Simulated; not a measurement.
# Re2Li2Be2, a composed functional: a self-consistent calculation at fixed positions

Program: an electronic-structure code (development build), plane waves with its own PAW datasets. The cell is disordered. It was generated, and needn't be a real material.

## Input

Lengths are in Å, energies in eV and positions fractional. Keys for the starting density, mixing and convergence are left out.

```yaml
crystal:
  lattice:
    - [4.32382, -0.478465, 0.288929]
    - [-0.805762, 4.090415, 1.23134]
    - [0.496913, -0.747303, 4.103982]
  atoms:
    - { symbol: Re, position: [0.585894, 0.214497, 0.65406] }
    - { symbol: Re, position: [0.495023, 0.657588, 0.011197] }
    - { symbol: Li, position: [0.14128, 0.140647, 0.352205] }
    - { symbol: Li, position: [0.133647, 0.618824, 0.555722] }
    - { symbol: Be, position: [0.070353, 0.90082, 0.93864] }
    - { symbol: Be, position: [0.683955, 0.76512, 0.461791] }
kpoints:
  mp_grid: { grid: [5, 4, 5], shift: [0.0, 0.5, 0.5] }
magnetization:
  spin_polarized: false
scf:
  occupations: { method: fermi_dirac, width: 0.0523 }
  lower_state_search: "off"
hamiltonian:
  pseudopotentials: { kind: paw }
  xc: { exchange: b88, correlation: vwn5 }
basis:
  ecutwfc: 420
```

## Result

- Free energy: -22591.8575 eV per cell, -3765.3096 eV per atom (its zero depends on the PAW datasets)
- Energy extrapolated to zero smearing: -22591.8428 eV per cell
- Valence electrons: 40
- k-points at the start of the run: 50
- Spin: not polarised

Electrons near each atom are the smooth valence density's integral over a sphere (radii in Å: Re 1.40, Li 1.40, Be 1.31). The spheres may overlap, only waves up to 11 Å⁻¹ are summed, and the values aren't ionic charges.

| Atom | Electrons |
|---|---|
| Re 1 | 13.77 |
| Re 2 | 13.85 |
| Li 3 | 3.45 |
| Li 4 | 3.50 |
| Be 5 | 2.18 |
| Be 6 | 2.72 |

Long-wave Fourier components of the smooth valence density, as its integral over the cell times exp(-iG·r), in electrons:

| h k l | d, Å | Re | Im |
|---|---|---|---|
| 0 1 0 | 4.140 | -2.76 | 0.07 |
| 1 0 0 | 4.083 | -16.5 | 2.30 |
| 0 0 1 | 4.068 | 1.10 | 7.22 |
| 1 -1 0 | 3.458 | -0.43 | 1.10 |
| 1 0 1 | 3.294 | -9.91 | -7.53 |
| 0 1 1 | 3.147 | 1.06 | 12.0 |
| 1 -1 1 | 2.735 | 12.1 | 1.99 |
| 0 1 -1 | 2.706 | -8.87 | 9.22 |
| 1 0 -1 | 2.594 | -1.40 | 4.19 |
| 1 1 0 | 2.557 | 5.47 | 0.75 |
| 1 -1 -1 | 2.544 | 1.94 | 13.8 |
| 1 1 1 | 2.444 | -3.91 | -7.19 |
| 1 -2 0 | 2.113 | 7.22 | -6.89 |
| 2 -1 0 | 2.090 | 2.00 | -2.86 |

This state isn't known to be the ground state.
